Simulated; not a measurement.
# PrOs2Si2, r2SCAN: a self-consistent calculation at fixed positions

Program: an electronic-structure code (development build), plane waves with its own PAW datasets. The cell is a known structure type with other elements put in, at an estimated volume. It was generated, and needn't be a real material.

## Input

Lengths are in Å, energies in eV and positions fractional. Keys for the starting density, mixing and convergence are left out.

```yaml
crystal:
  lattice:
    - [0.0, 4.231548, 0.0]
    - [4.231548, 0.0, 0.0]
    - [2.115774, 2.115774, -4.958055]
  atoms:
    - { symbol: Pr, position: [0.0, 0.0, 0.0] }
    - { symbol: Os, position: [0.75, 0.25, 0.5] }
    - { symbol: Os, position: [0.25, 0.75, 0.5] }
    - { symbol: Si, position: [0.375, 0.375, 0.25] }
    - { symbol: Si, position: [0.625, 0.625, 0.75] }
kpoints:
  mp_grid: { grid: [5, 5, 4], shift: [0.5, 0.5, 0.0] }
magnetization:
  spin_polarized: false
scf:
  occupations: { method: fermi_dirac }
  lower_state_search: standard
hamiltonian:
  pseudopotentials: { kind: paw }
  xc: r2scan
basis:
  ecutwfc: 500
```

## Result

- Free energy: -31024.6886 eV per cell, -6204.9377 eV per atom (its zero depends on the PAW datasets)
- Energy extrapolated to zero smearing: -31024.5392 eV per cell
- Valence electrons: 53
- k-points at the start of the run: 33
- Spin: not polarised

Electrons near each atom are the smooth valence density's integral over a sphere (radii in Å: Pr 1.40, Os 1.40, Si 1.40). The spheres may overlap, only waves up to 11 Å⁻¹ are summed, and the values aren't ionic charges.

| Atom | Electrons |
|---|---|
| Pr 1 | 10.37 |
| Os 2 | 15.01 |
| Os 3 | 15.01 |
| Si 4 | 3.90 |
| Si 5 | 3.90 |

Long-wave Fourier components of the smooth valence density, as its integral over the cell times exp(-iG·r), in electrons:

| h k l | d, Å | Re | Im |
|---|---|---|---|
| 0 0 1 | 4.958 | -16.7 | 0.00 |
| 0 1 0 | 3.892 | 4.91 | 0.00 |
| 0 1 1 | 3.892 | 4.91 | 0.00 |
| 1 0 0 | 3.892 | 4.91 | 0.00 |
| 1 0 1 | 3.892 | 4.91 | 0.00 |
| 1 1 1 | 2.992 | -10.6 | 0.00 |
| 1 -1 0 | 2.992 | -10.6 | 0.00 |
| 0 1 2 | 2.605 | 5.33 | 0.00 |
| 0 1 -1 | 2.605 | 5.32 | 0.00 |
| 1 0 2 | 2.605 | 5.33 | 0.00 |
| 1 0 -1 | 2.605 | 5.32 | 0.00 |
| 1 1 0 | 2.562 | 19.3 | 0.00 |
| 1 1 2 | 2.562 | 19.3 | 0.00 |
| 1 -1 1 | 2.562 | 19.3 | 0.00 |

This state isn't known to be the ground state.
